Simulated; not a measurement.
# YCs2F6Ga, PBE: a self-consistent calculation at fixed positions

Program: an electronic-structure code (development build), plane waves with its own PAW datasets. The cell is a known structure type with other elements put in, then strained and with its atoms displaced. It was generated, and needn't be a real material.

## Input

Lengths are in Å, energies in eV and positions fractional. Keys for the starting density, mixing and convergence are left out.

```yaml
crystal:
  lattice:
    - [3.302199, 5.623511, -0.043175]
    - [-3.185151, 5.555933, -0.013747]
    - [-0.023951, -0.026748, 5.331464]
  atoms:
    - { symbol: "Y", position: [0.015751, 0.983689, 0.502157] }
    - { symbol: Cs, position: [0.336473, 0.326245, 0.300632] }
    - { symbol: Cs, position: [0.666458, 0.672157, 0.751759] }
    - { symbol: F, position: [0.128663, 0.153173, 0.785545] }
    - { symbol: F, position: [0.715849, 0.139798, 0.751607] }
    - { symbol: F, position: [0.134971, 0.744601, 0.747626] }
    - { symbol: F, position: [0.269677, 0.848436, 0.22145] }
    - { symbol: F, position: [0.859157, 0.886021, 0.229854] }
    - { symbol: F, position: [0.88887, 0.251267, 0.240785] }
    - { symbol: Ga, position: [0.010065, 0.008777, 0.00516] }
kpoints:
  mp_grid: { grid: [3, 3, 4], shift: [0.5, 0.0, 0.5] }
magnetization:
  spin_polarized: false
scf:
  occupations: { method: fermi_dirac }
  lower_state_search: "off"
hamiltonian:
  pseudopotentials: { kind: paw }
  xc: pbe
basis:
  ecutwfc: 420
```

## Result

- Free energy: -23829.2160 eV per cell, -2382.9216 eV per atom (its zero depends on the PAW datasets)
- Energy extrapolated to zero smearing: -23829.1971 eV per cell
- Valence electrons: 84
- k-points at the start of the run: 18
- Spin: not polarised

Electrons near each atom are the smooth valence density's integral over a sphere (radii in Å: Y 1.40, Cs 1.40, F 0.96, Ga 1.40). The spheres may overlap, only waves up to 11 Å⁻¹ are summed, and the values aren't ionic charges.

| Atom | Electrons |
|---|---|
| Y 1 | 9.91 |
| Cs 2 | 6.70 |
| Cs 3 | 6.70 |
| F 4 | 6.77 |
| F 5 | 6.73 |
| F 6 | 6.85 |
| F 7 | 6.79 |
| F 8 | 6.78 |
| F 9 | 6.82 |
| Ga 10 | 13.41 |

Long-wave Fourier components of the smooth valence density, as its integral over the cell times exp(-iG·r), in electrons:

| h k l | d, Å | Re | Im |
|---|---|---|---|
| 1 0 0 | 5.661 | 29.3 | -1.91 |
| 1 1 0 | 5.589 | 29.5 | -0.92 |
| 0 1 0 | 5.560 | 30.4 | -0.62 |
| 0 0 1 | 5.331 | 4.95 | 0.13 |
| 1 0 -1 | 3.906 | 7.68 | 1.40 |
| 1 1 -1 | 3.877 | 3.23 | -2.56 |
| 1 0 1 | 3.857 | 3.63 | -1.00 |
| 0 1 1 | 3.853 | 4.65 | -1.40 |
| 0 1 -1 | 3.843 | 7.45 | 1.06 |
| 1 1 1 | 3.838 | 6.22 | -5.42 |
| 2 1 0 | 3.260 | 14.4 | -4.64 |
| 1 -1 0 | 3.243 | 15.0 | 1.15 |
| 1 2 0 | 3.202 | 15.4 | 2.70 |
| 2 0 0 | 2.831 | 0.04 | -3.08 |

This state isn't known to be the ground state.
